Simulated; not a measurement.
# Y2ZrNiO5, r2SCAN: a self-consistent calculation at fixed positions

Program: an electronic-structure code (development build), plane waves with its own PAW datasets. The cell is a known structure type with other elements put in, at an estimated volume. It was generated, and needn't be a real material.

## Input

Lengths are in Å, energies in eV and positions fractional. Keys for the starting density, mixing and convergence are left out.

```yaml
crystal:
  lattice:
    - [0.0, 5.48398087, 0.0]
    - [3.57857765, 0.0, 0.0]
    - [1.78928883, 2.74198993, -5.39594316]
  atoms:
    - { symbol: "Y", position: [0.7022, 0.2022, 0.5956] }
    - { symbol: "Y", position: [0.2978, 0.7978, 0.4044] }
    - { symbol: Zr, position: [0.0, 0.0, 0.0] }
    - { symbol: Ni, position: [0.5, 0.5, 0.0] }
    - { symbol: O, position: [0.1103, 0.3504, 0.2992] }
    - { symbol: O, position: [0.5905, 0.3504, 0.2992] }
    - { symbol: O, position: [0.8897, 0.6496, 0.7008] }
    - { symbol: O, position: [0.4095, 0.6496, 0.7008] }
    - { symbol: O, position: [0.5, 0.0, 0.0] }
kpoints:
  mp_grid: { grid: [4, 5, 4], shift: [0.0, 0.5, 0.0] }
magnetization:
  spin_polarized: false
scf:
  occupations: { method: gaussian, width: 0.0296 }
  lower_state_search: "off"
hamiltonian:
  pseudopotentials: { kind: paw }
  xc: r2scan
basis:
  ecutwfc: 500
```

## Result

- Free energy: -20610.8710 eV per cell, -2290.0968 eV per atom (its zero depends on the PAW datasets)
- Energy extrapolated to zero smearing: -20610.8681 eV per cell
- Valence electrons: 82
- k-points at the start of the run: 27
- Spin: not polarised

Electrons near each atom are the smooth valence density's integral over a sphere (radii in Å: Y 1.40, Zr 1.40, Ni 1.38, O 0.95). The spheres may overlap, only waves up to 11 Å⁻¹ are summed, and the values aren't ionic charges.

| Atom | Electrons |
|---|---|
| Y 1 | 9.37 |
| Y 2 | 9.37 |
| Zr 3 | 9.67 |
| Ni 4 | 18.83 |
| O 5 | 5.77 |
| O 6 | 5.77 |
| O 7 | 5.77 |
| O 8 | 5.77 |
| O 9 | 5.94 |

Long-wave Fourier components of the smooth valence density, as its integral over the cell times exp(-iG·r), in electrons:

| h k l | d, Å | Re | Im |
|---|---|---|---|
| 0 0 1 | 5.396 | 10.3 | 0.00 |
| 1 0 0 | 4.889 | -18.2 | 0.00 |
| 1 0 1 | 4.889 | -18.2 | 0.00 |
| 0 1 0 | 3.397 | -10.8 | 0.00 |
| 0 1 1 | 3.397 | -10.8 | 0.00 |
| 1 0 2 | 3.008 | -2.86 | 0.00 |
| 1 0 -1 | 3.008 | -2.86 | 0.00 |
| 1 1 1 | 2.997 | 5.34 | 0.00 |
| 1 -1 0 | 2.997 | 5.34 | 0.00 |
| 2 0 1 | 2.742 | 15.3 | 0.00 |
| 0 0 2 | 2.698 | 11.8 | 0.00 |
| 1 1 0 | 2.620 | 20.6 | 0.00 |
| 1 1 2 | 2.620 | 20.6 | 0.00 |
| 1 -1 1 | 2.620 | 20.6 | 0.00 |

This state isn't known to be the ground state.
